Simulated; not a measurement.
# Ag2Fe2S4, r2SCAN: a self-consistent calculation at fixed positions

Program: an electronic-structure code (development build), plane waves with its own PAW datasets. The cell matches entry 9004979 of the Crystallography Open Database, at 1.042 times its volume per atom.

## Input

Lengths are in Å, energies in eV and positions fractional. Keys for the starting density, mixing and convergence are left out.

```yaml
crystal:
  lattice:
    - [-2.75591727, 2.75591727, 5.49850379]
    - [2.75591727, -2.75591727, 5.49850379]
    - [2.75591727, 2.75591727, -5.49850379]
  atoms:
    - { symbol: Ag, position: [0.0, 0.0, 0.0] }
    - { symbol: Ag, position: [0.75, 0.25, 0.5] }
    - { symbol: Fe, position: [0.5, 0.5, 0.0], spin: 4.0 }
    - { symbol: Fe, position: [0.25, 0.75, 0.5], spin: -4.0 }
    - { symbol: S, position: [0.375, 0.4107, 0.5357] }
    - { symbol: S, position: [0.5893, 0.125, 0.9643] }
    - { symbol: S, position: [0.875, 0.8393, 0.4643] }
    - { symbol: S, position: [0.1607, 0.625, 0.0357] }
kpoints:
  mp_grid: { grid: [4, 4, 5], shift: [0.0, 0.0, 0.0] }
magnetization:
  spin_polarized: true
scf:
  occupations: { method: tetrahedron }
hamiltonian:
  pseudopotentials: { kind: paw }
  xc: r2scan
basis:
  ecutwfc: 500
```

## Result

- Free energy: -27806.3875 eV per cell, -3475.7984 eV per atom (its zero depends on the PAW datasets)
- Valence electrons: 94
- k-points at the start of the run: 42
- Spin: collinear
- Total spin moment of the cell: about 0.0 μB

Electrons near each atom are the smooth valence density's integral over a sphere (radii in Å: Ag 1.40, Fe 1.40, S 1.32). The spheres may overlap, only waves up to 11 Å⁻¹ are summed, and the values aren't ionic charges. The spin moments are the program's own, from other spheres that don't overlap.

| Atom | Electrons | Spin moment, μB |
|---|---|---|
| Ag 1 | 18.09 | 0.00 |
| Ag 2 | 18.09 | 0.00 |
| Fe 3 | 15.50 | 3.46 |
| Fe 4 | 15.50 | -3.46 |
| S 5 | 5.48 | 0.00 |
| S 6 | 5.48 | 0.00 |
| S 7 | 5.48 | 0.00 |
| S 8 | 5.48 | 0.00 |

Long-wave Fourier components of the smooth valence density, as its integral over the cell times exp(-iG·r), in electrons:

| h k l | d, Å | Re | Im |
|---|---|---|---|
| 0 1 0 | 4.928 | 0.96 | -0.96 |
| 0 1 -1 | 4.928 | 0.96 | 0.96 |
| 1 0 0 | 4.928 | 0.96 | 0.96 |
| 1 0 -1 | 4.928 | 0.96 | -0.96 |
| 0 2 -1 | 3.180 | 49.5 | -11.3 |
| 1 1 0 | 3.180 | 49.5 | 11.3 |
| 1 1 -2 | 3.180 | 49.5 | 11.3 |
| 2 0 -1 | 3.180 | 49.5 | -11.3 |
| 1 2 -2 | 3.052 | 2.33 | -2.33 |
| 1 2 -1 | 3.052 | 2.33 | 2.33 |
| 2 1 -2 | 3.052 | 2.33 | 2.33 |
| 2 1 -1 | 3.052 | 2.33 | -2.33 |
| 1 -1 1 | 2.756 | 36.8 | 0.00 |
| 1 -1 -1 | 2.756 | 36.8 | 0.00 |

This state isn't known to be the ground state.
